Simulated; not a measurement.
# Cl8NbLi6, PBE: a self-consistent calculation at fixed positions

Program: an electronic-structure code (development build), plane waves with its own PAW datasets. The cell is a slab in vacuum. It was generated, and needn't be a real material.

## Input

Lengths are in Å, energies in eV and positions fractional. Keys for the starting density, mixing and convergence are left out.

```yaml
crystal:
  lattice:
    - [7.12577, 0.0, 0.0]
    - [-3.628276, 6.198374, 0.0]
    - [0.0, 0.0, 15.59609]
  atoms:
    - { symbol: Cl, position: [0.644029, 0.399234, 0.139475] }
    - { symbol: Cl, position: [0.998598, 0.079132, 0.327205] }
    - { symbol: Nb, position: [0.956613, 0.045454, 0.048548] }
    - { symbol: Li, position: [0.453209, 0.054186, 0.041641] }
    - { symbol: Li, position: [0.81695, 0.234115, 0.239983] }
    - { symbol: Li, position: [0.812673, 0.733087, 0.236026] }
    - { symbol: Li, position: [0.453136, 0.526589, 0.043696] }
    - { symbol: Li, position: [0.965745, 0.548816, 0.050007] }
    - { symbol: Li, position: [0.303666, 0.232834, 0.239775] }
    - { symbol: Cl, position: [0.136693, 0.383791, 0.139903] }
    - { symbol: Cl, position: [0.134207, 0.904907, 0.140363] }
    - { symbol: Cl, position: [0.476654, 0.067299, 0.33492] }
    - { symbol: Cl, position: [0.498664, 0.57276, 0.335168] }
    - { symbol: Cl, position: [0.982042, 0.56312, 0.332314] }
    - { symbol: Cl, position: [0.655011, 0.897782, 0.146997] }
kpoints:
  mp_grid: { grid: [3, 3, 1], shift: [0.5, 0.0, 0.0] }
magnetization:
  spin_polarized: false
scf:
  occupations: { method: fermi_dirac }
  lower_state_search: "off"
hamiltonian:
  pseudopotentials: { kind: paw }
  xc: pbe
basis:
  ecutwfc: 420
```

## Result

- Free energy: -14427.4766 eV per cell, -961.8318 eV per atom (its zero depends on the PAW datasets)
- Energy extrapolated to zero smearing: -14427.1272 eV per cell
- Valence electrons: 87
- k-points at the start of the run: 5
- Spin: not polarised

Electrons near each atom are the smooth valence density's integral over a sphere (radii in Å: Cl 1.28, Nb 1.40, Li 1.40). The spheres may overlap, only waves up to 11 Å⁻¹ are summed, and the values aren't ionic charges.

| Atom | Electrons |
|---|---|
| Cl 1 | 6.25 |
| Cl 2 | 6.15 |
| Nb 3 | 11.19 |
| Li 4 | 2.41 |
| Li 5 | 2.73 |
| Li 6 | 2.77 |
| Li 7 | 2.48 |
| Li 8 | 2.52 |
| Li 9 | 2.79 |
| Cl 10 | 6.25 |
| Cl 11 | 6.27 |
| Cl 12 | 6.04 |
| Cl 13 | 6.04 |
| Cl 14 | 6.04 |
| Cl 15 | 6.25 |

Long-wave Fourier components of the smooth valence density, as its integral over the cell times exp(-iG·r), in electrons:

| h k l | d, Å | Re | Im |
|---|---|---|---|
| 0 0 1 | 15.596 | 24.0 | -60.0 |
| 0 0 2 | 7.798 | -10.2 | -14.5 |
| 1 -1 0 | 6.206 | 11.3 | 2.57 |
| 0 1 0 | 6.198 | 8.42 | -6.17 |
| 1 0 0 | 6.150 | 10.1 | 4.71 |
| 1 -1 1 | 5.766 | 7.75 | -1.83 |
| 1 -1 -1 | 5.766 | 7.81 | 9.61 |
| 0 1 1 | 5.760 | 3.76 | -5.97 |
| 0 1 -1 | 5.760 | 11.6 | -0.15 |
| 1 0 1 | 5.721 | 11.7 | -2.00 |
| 1 0 -1 | 5.721 | 5.24 | 6.86 |
| 0 0 3 | 5.199 | 11.8 | -16.1 |
| 1 -1 2 | 4.856 | 5.07 | -1.64 |
| 1 -1 -2 | 4.856 | 0.32 | 8.80 |

This state isn't known to be the ground state.
